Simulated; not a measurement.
# SSc, a composed functional: a self-consistent calculation at fixed positions

Program: an electronic-structure code (development build), plane waves with its own PAW datasets. The cell is a known structure type with other elements put in, at an estimated volume. It was generated, and needn't be a real material.

## Input

Lengths are in Å, energies in eV and positions fractional. Keys for the starting density, mixing and convergence are left out.

```yaml
crystal:
  lattice:
    - [0.0, 2.594346, 2.594346]
    - [2.594346, 0.0, 2.594346]
    - [2.594346, 2.594346, 0.0]
  atoms:
    - { symbol: S, position: [0.5, 0.5, 0.5] }
    - { symbol: Sc, position: [0.0, 0.0, 0.0] }
kpoints:
  mp_grid: { grid: [6, 6, 6], shift: [0.0, 0.0, 0.0] }
magnetization:
  spin_polarized: false
scf:
  occupations: { method: fermi_dirac }
  lower_state_search: "off"
hamiltonian:
  pseudopotentials: { kind: paw }
  xc: { exchange: r2scan, correlation: pbesol }
basis:
  ecutwfc: 500
```

## Result

- Free energy: -3057.0741 eV per cell, -1528.5370 eV per atom (its zero depends on the PAW datasets)
- Energy extrapolated to zero smearing: -3057.0606 eV per cell
- Valence electrons: 17
- k-points at the start of the run: 16
- Spin: not polarised

Electrons near each atom are the smooth valence density's integral over a sphere (radii in Å: S 1.32, Sc 1.40). The spheres may overlap, only waves up to 11 Å⁻¹ are summed, and the values aren't ionic charges.

| Atom | Electrons |
|---|---|
| S 1 | 5.64 |
| Sc 2 | 9.66 |

Long-wave Fourier components of the smooth valence density, as its integral over the cell times exp(-iG·r), in electrons:

| h k l | d, Å | Re | Im |
|---|---|---|---|
| 0 0 1 | 2.996 | 3.63 | 0.00 |
| 0 1 0 | 2.996 | 3.63 | 0.00 |
| 1 0 0 | 2.996 | 3.63 | 0.00 |
| 1 1 1 | 2.996 | 3.63 | 0.00 |
| 0 1 1 | 2.594 | 7.52 | 0.00 |
| 1 0 1 | 2.594 | 7.52 | 0.00 |
| 1 1 0 | 2.594 | 7.52 | 0.00 |
| 0 1 -1 | 1.835 | 4.05 | 0.00 |
| 1 0 -1 | 1.835 | 4.05 | 0.00 |
| 1 1 2 | 1.835 | 4.05 | 0.00 |
| 1 2 1 | 1.835 | 4.05 | 0.00 |
| 1 -1 0 | 1.835 | 4.05 | 0.00 |
| 2 1 1 | 1.835 | 4.05 | 0.00 |
| 0 1 2 | 1.564 | 2.66 | 0.00 |

This state isn't known to be the ground state.
